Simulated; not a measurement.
# Sr2IrO4, LC-ωPBE: a self-consistent calculation at fixed positions

Program: an electronic-structure code (development build), plane waves with its own PAW datasets. The cell is a known structure type with other elements put in, at an estimated volume. It was generated, and needn't be a real material.

## Input

Lengths are in Å, energies in eV and positions fractional. Keys for the starting density, mixing and convergence are left out.

```yaml
crystal:
  lattice:
    - [0.0, 3.836499, 0.0]
    - [3.836499, 0.0, 0.0]
    - [1.91825, 1.91825, -6.294396]
  atoms:
    - { symbol: Sr, position: [0.3538, 0.3538, 0.2924] }
    - { symbol: Sr, position: [0.6462, 0.6462, 0.7076] }
    - { symbol: Ir, position: [0.0, 0.0, 0.0] }
    - { symbol: O, position: [0.5, 0.0, 0.0] }
    - { symbol: O, position: [0.0, 0.5, 0.0] }
    - { symbol: O, position: [0.163, 0.163, 0.674] }
    - { symbol: O, position: [0.837, 0.837, 0.326] }
kpoints:
  mp_grid: { grid: [3, 3, 2], shift: [0, 0, 0] }
magnetization:
  spin_polarized: false
scf:
  occupations: { method: fermi_dirac }
hamiltonian:
  pseudopotentials: { kind: paw }
  xc: lc_wpbe
basis:
  ecutwfc: 420
```

## Result

The hybrid ran on the mesh above. Its free energy and density were then corrected to a 5×5×3 mesh, by adding the change that a PBE run showed between the two meshes.

- Free energy: -21290.6962 eV per cell, -3041.5280 eV per atom (its zero depends on the PAW datasets)
- Valence electrons: 61
- k-points at the start of the run: 8
- Spin: not polarised

Electrons near each atom are the smooth valence density's integral over a sphere (radii in Å: Sr 1.40, Ir 1.40, O 0.95). The spheres may overlap, only waves up to 11 Å⁻¹ are summed, and the values aren't ionic charges.

| Atom | Electrons |
|---|---|
| Sr 1 | 8.08 |
| Sr 2 | 8.08 |
| Ir 3 | 16.81 |
| O 4 | 5.89 |
| O 5 | 5.89 |
| O 6 | 5.70 |
| O 7 | 5.70 |

Long-wave Fourier components of the smooth valence density, as its integral over the cell times exp(-iG·r), in electrons:

| h k l | d, Å | Re | Im |
|---|---|---|---|
| 0 0 1 | 6.294 | 16.5 | 0.00 |
| 0 1 0 | 3.670 | 9.80 | 0.00 |
| 0 1 1 | 3.670 | 9.80 | 0.00 |
| 1 0 0 | 3.670 | 9.80 | 0.00 |
| 1 0 1 | 3.670 | 9.80 | 0.00 |
| 0 0 2 | 3.147 | 5.38 | 0.00 |
| 0 1 2 | 2.832 | 8.39 | 0.00 |
| 0 1 -1 | 2.832 | 8.39 | 0.00 |
| 1 0 2 | 2.832 | 8.39 | 0.00 |
| 1 0 -1 | 2.832 | 8.39 | 0.00 |
| 1 -1 0 | 2.713 | 17.0 | 0.00 |
| 1 1 1 | 2.713 | 17.1 | 0.00 |
| 1 -1 1 | 2.491 | -5.45 | 0.00 |
| 1 -1 -1 | 2.491 | -5.45 | 0.00 |

This state isn't known to be the ground state.
